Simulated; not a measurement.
# O6Ti2Hg2, a composed functional: a self-consistent calculation at fixed positions

Program: an electronic-structure code (development build), plane waves with its own PAW datasets. The cell is strained, with displaced atoms. It was generated, and needn't be a real material.

## Input

Lengths are in Å, energies in eV and positions fractional. Keys for the starting density, mixing and convergence are left out.

```yaml
crystal:
  lattice:
    - [2.660834, 4.736183, -0.134878]
    - [-2.712087, 4.765774, 0.040043]
    - [-2.842491, 1.552285, 4.538396]
  atoms:
    - { symbol: O, position: [0.685069, 0.027894, 0.760694] }
    - { symbol: O, position: [0.250196, 0.922636, 0.722015] }
    - { symbol: O, position: [0.845572, 0.455686, 0.771739] }
    - { symbol: O, position: [0.748882, 0.101397, 0.257698] }
    - { symbol: O, position: [0.342773, 0.877793, 0.317749] }
    - { symbol: O, position: [0.121725, 0.554108, 0.184001] }
    - { symbol: Ti, position: [0.975696, 0.01464, 0.045241] }
    - { symbol: Ti, position: [0.52178, 0.970624, 0.540357] }
    - { symbol: Hg, position: [0.28393, 0.497172, 0.763596] }
    - { symbol: Hg, position: [0.707788, 0.559551, 0.201546] }
kpoints:
  mp_grid: { grid: [4, 5, 4], shift: [0.5, 0.5, 0.5] }
magnetization:
  spin_polarized: false
scf:
  occupations: { method: fermi_dirac }
  lower_state_search: "off"
hamiltonian:
  pseudopotentials: { kind: paw }
  xc: { exchange: { pbe: 0.47, rpw86: 0.53 }, correlation: pbesol }
basis:
  ecutwfc: 420
```

## Result

- Free energy: -36206.3534 eV per cell, -3620.6353 eV per atom (its zero depends on the PAW datasets)
- Energy extrapolated to zero smearing: -36206.3531 eV per cell
- Valence electrons: 100
- k-points at the start of the run: 40
- Spin: not polarised

Electrons near each atom are the smooth valence density's integral over a sphere (radii in Å: O 0.95, Ti 1.40, Hg 1.40). The spheres may overlap, only waves up to 11 Å⁻¹ are summed, and the values aren't ionic charges.

| Atom | Electrons |
|---|---|
| O 1 | 5.76 |
| O 2 | 5.69 |
| O 3 | 5.77 |
| O 4 | 5.75 |
| O 5 | 5.71 |
| O 6 | 5.68 |
| Ti 7 | 12.35 |
| Ti 8 | 12.28 |
| Hg 9 | 18.48 |
| Hg 10 | 18.54 |

Long-wave Fourier components of the smooth valence density, as its integral over the cell times exp(-iG·r), in electrons:

| h k l | d, Å | Re | Im |
|---|---|---|---|
| 1 1 0 | 4.506 | 2.64 | -0.91 |
| 0 1 1 | 4.497 | -3.80 | -2.42 |
| 0 0 1 | 4.459 | 5.84 | 1.17 |
| 1 0 0 | 4.301 | -5.61 | 3.47 |
| 1 0 -1 | 3.942 | -4.60 | 8.96 |
| 1 1 1 | 3.835 | -6.24 | -0.41 |
| 0 1 0 | 3.760 | -4.13 | 8.09 |
| 0 1 2 | 2.787 | 28.3 | -2.10 |
| 1 1 -1 | 2.762 | 26.4 | 3.64 |
| 1 2 1 | 2.741 | 22.7 | -11.0 |
| 2 1 0 | 2.713 | 24.3 | -1.63 |
| 1 -1 -1 | 2.682 | 27.3 | 4.13 |
| 1 0 1 | 2.632 | 29.9 | 0.91 |
| 1 0 -2 | 2.389 | -2.52 | 2.68 |

This state isn't known to be the ground state.
